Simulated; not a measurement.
# Hg2Cr4F8, a composed functional +U: a self-consistent calculation at fixed positions

Program: an electronic-structure code (development build), plane waves with its own PAW datasets. The cell is a known structure type with other elements put in, then strained and with its atoms displaced. It was generated, and needn't be a real material.

## Input

Lengths are in Å, energies in eV and positions fractional. Keys for the starting density, mixing and convergence are left out.

```yaml
crystal:
  lattice:
    - [0.013707, 4.532893, 4.432132]
    - [4.582447, -0.099559, 4.545398]
    - [4.49753, 4.561242, -0.014642]
  atoms:
    - { symbol: Hg, position: [0.400773, 0.359286, 0.348374] }
    - { symbol: Hg, position: [0.611831, 0.623454, 0.635559] }
    - { symbol: Cr, position: [0.005601, 0.9713, 0.031077] }
    - { symbol: Cr, position: [0.490884, 0.974384, 0.996396] }
    - { symbol: Cr, position: [0.015965, 0.012741, 0.465941] }
    - { symbol: Cr, position: [0.960175, 0.533041, 0.017932] }
    - { symbol: F, position: [0.203698, 0.244041, 0.267105] }
    - { symbol: F, position: [0.202722, 0.740066, 0.773373] }
    - { symbol: F, position: [0.199565, 0.233536, 0.824675] }
    - { symbol: F, position: [0.731507, 0.169779, 0.811757] }
    - { symbol: F, position: [0.853314, 0.193713, 0.233412] }
    - { symbol: F, position: [0.77261, 0.741883, 0.790084] }
    - { symbol: F, position: [0.264348, 0.808032, 0.236614] }
    - { symbol: F, position: [0.789845, 0.725618, 0.185419] }
kpoints:
  mp_grid: { grid: [4, 4, 4], shift: [0.0, 0.0, 0.0] }
magnetization:
  spin_polarized: false
scf:
  occupations: { method: tetrahedron }
  lower_state_search: "off"
hamiltonian:
  pseudopotentials: { kind: paw }
  xc:
    exchange: { pbe: { weight: 1.0, kappa: 1.122, mu: 0.1648 } }
    correlation: pbe
  hubbard:
    projectors: all-electron-ortho-atomic
    sites: [{ species: Cr, l: d, u_eff: 3.35 }]
basis:
  ecutwfc: 420
```

## Result

- Free energy: -47307.8983 eV per cell, -3379.1356 eV per atom (its zero depends on the PAW datasets)
- Valence electrons: 152
- k-points at the start of the run: 36
- Spin: not polarised

Electrons near each atom are the smooth valence density's integral over a sphere (radii in Å: Hg 1.40, Cr 1.40, F 0.96). The spheres may overlap, only waves up to 11 Å⁻¹ are summed, and the values aren't ionic charges.

| Atom | Electrons |
|---|---|
| Hg 1 | 18.69 |
| Hg 2 | 18.67 |
| Cr 3 | 13.24 |
| Cr 4 | 13.73 |
| Cr 5 | 13.75 |
| Cr 6 | 14.47 |
| F 7 | 6.78 |
| F 8 | 6.75 |
| F 9 | 6.71 |
| F 10 | 6.71 |
| F 11 | 6.83 |
| F 12 | 6.77 |
| F 13 | 6.82 |
| F 14 | 6.90 |

Eigenvalues of the Hubbard occupation matrices (for one spin):

- Cr 3 3d: 0.10 0.12 0.14 0.98 0.99
- Cr 4 3d: 0.09 0.10 0.16 0.98 0.98
- Cr 5 3d: 0.09 0.12 0.15 0.98 0.99
- Cr 6 3d: 0.08 0.12 0.17 0.98 0.98

Long-wave Fourier components of the smooth valence density, as its integral over the cell times exp(-iG·r), in electrons:

| h k l | d, Å | Re | Im |
|---|---|---|---|
| 0 1 0 | 5.359 | 7.54 | 5.00 |
| 0 0 1 | 5.226 | 13.7 | -7.76 |
| 1 1 1 | 5.206 | -10.9 | -1.29 |
| 1 0 0 | 5.183 | 7.43 | 1.04 |
| 1 0 1 | 4.595 | -0.40 | -2.54 |
| 0 1 1 | 4.532 | -5.49 | 2.94 |
| 1 1 0 | 4.494 | 0.87 | -5.41 |
| 0 1 -1 | 3.259 | 29.7 | 10.3 |
| 1 -1 0 | 3.251 | 29.5 | -4.81 |
| 1 2 1 | 3.226 | -28.6 | -13.3 |
| 1 1 2 | 3.203 | -28.7 | -2.77 |
| 2 1 1 | 3.169 | -29.5 | -2.19 |
| 1 0 -1 | 3.157 | 28.9 | 10.6 |
| 1 -1 1 | 2.801 | -31.8 | -8.33 |

A later search on this cell and these settings reached a lower state, so the state above isn't the ground state.
